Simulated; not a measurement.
# Ge4N4O2, PBE: a self-consistent calculation at fixed positions

Program: an electronic-structure code (development build), plane waves with its own PAW datasets. The cell is strained, with displaced atoms. It was generated, and needn't be a real material.

## Input

Lengths are in Å, energies in eV and positions fractional. Keys for the starting density, mixing and convergence are left out.

```yaml
crystal:
  lattice:
    - [4.674154, 2.920818, -0.090317]
    - [4.716139, -2.988851, -0.099867]
    - [0.104243, -0.008482, -5.108478]
  atoms:
    - { symbol: Ge, position: [0.365216, 0.983574, 0.655577] }
    - { symbol: Ge, position: [0.685156, 0.990267, 0.118183] }
    - { symbol: Ge, position: [0.963903, 0.661424, 0.626303] }
    - { symbol: Ge, position: [0.022868, 0.322667, 0.112813] }
    - { symbol: "N", position: [0.285168, 0.072838, 0.315164] }
    - { symbol: "N", position: [0.632759, 0.977459, 0.794472] }
    - { symbol: "N", position: [0.950114, 0.652161, 0.275815] }
    - { symbol: "N", position: [0.108571, 0.322987, 0.815845] }
    - { symbol: O, position: [0.261912, 0.767289, 0.798718] }
    - { symbol: O, position: [0.689666, 0.300492, 0.276006] }
kpoints:
  mp_grid: { grid: [4, 4, 4], shift: [0.0, 0.0, 0.5] }
magnetization:
  spin_polarized: false
scf:
  occupations: { method: fermi_dirac }
  lower_state_search: "off"
hamiltonian:
  pseudopotentials: { kind: paw }
  xc: pbe
basis:
  ecutwfc: 420
```

## Result

- Free energy: -19845.2877 eV per cell, -1984.5288 eV per atom (its zero depends on the PAW datasets)
- Energy extrapolated to zero smearing: -19845.2876 eV per cell
- Valence electrons: 88
- k-points at the start of the run: 32
- Spin: not polarised

Electrons near each atom are the smooth valence density's integral over a sphere (radii in Å: Ge 1.40, N 1.02, O 0.95). The spheres may overlap, only waves up to 11 Å⁻¹ are summed, and the values aren't ionic charges.

| Atom | Electrons |
|---|---|
| Ge 1 | 15.05 |
| Ge 2 | 13.78 |
| Ge 3 | 13.39 |
| Ge 4 | 14.58 |
| N 5 | 4.99 |
| N 6 | 5.32 |
| N 7 | 4.98 |
| N 8 | 5.27 |
| O 9 | 5.70 |
| O 10 | 5.54 |

Long-wave Fourier components of the smooth valence density, as the integral over the cell of the density times exp(-iG·r), in electrons:

| h k l | d, Å | Re | Im |
|---|---|---|---|
| 0 0 1 | 5.105 | 4.07 | 2.13 |
| 0 1 0 | 5.033 | 14.7 | -0.18 |
| 1 0 0 | 4.968 | 11.7 | -0.10 |
| 1 1 0 | 4.692 | -29.1 | -0.95 |
| 0 1 1 | 3.628 | -15.9 | -8.38 |
| 1 0 1 | 3.595 | 18.4 | 3.89 |
| 0 1 -1 | 3.542 | 19.5 | -15.8 |
| 1 0 -1 | 3.527 | -14.5 | 10.9 |
| 1 1 1 | 3.527 | 2.64 | -3.82 |
| 1 1 -1 | 3.387 | -1.67 | 4.55 |
| 1 -1 0 | 2.955 | -25.4 | -0.76 |
| 1 2 0 | 2.781 | -21.3 | -0.61 |
| 2 1 0 | 2.748 | -32.6 | 0.71 |
| 1 -1 -1 | 2.560 | -8.38 | 30.5 |

This state isn't known to be the ground state.
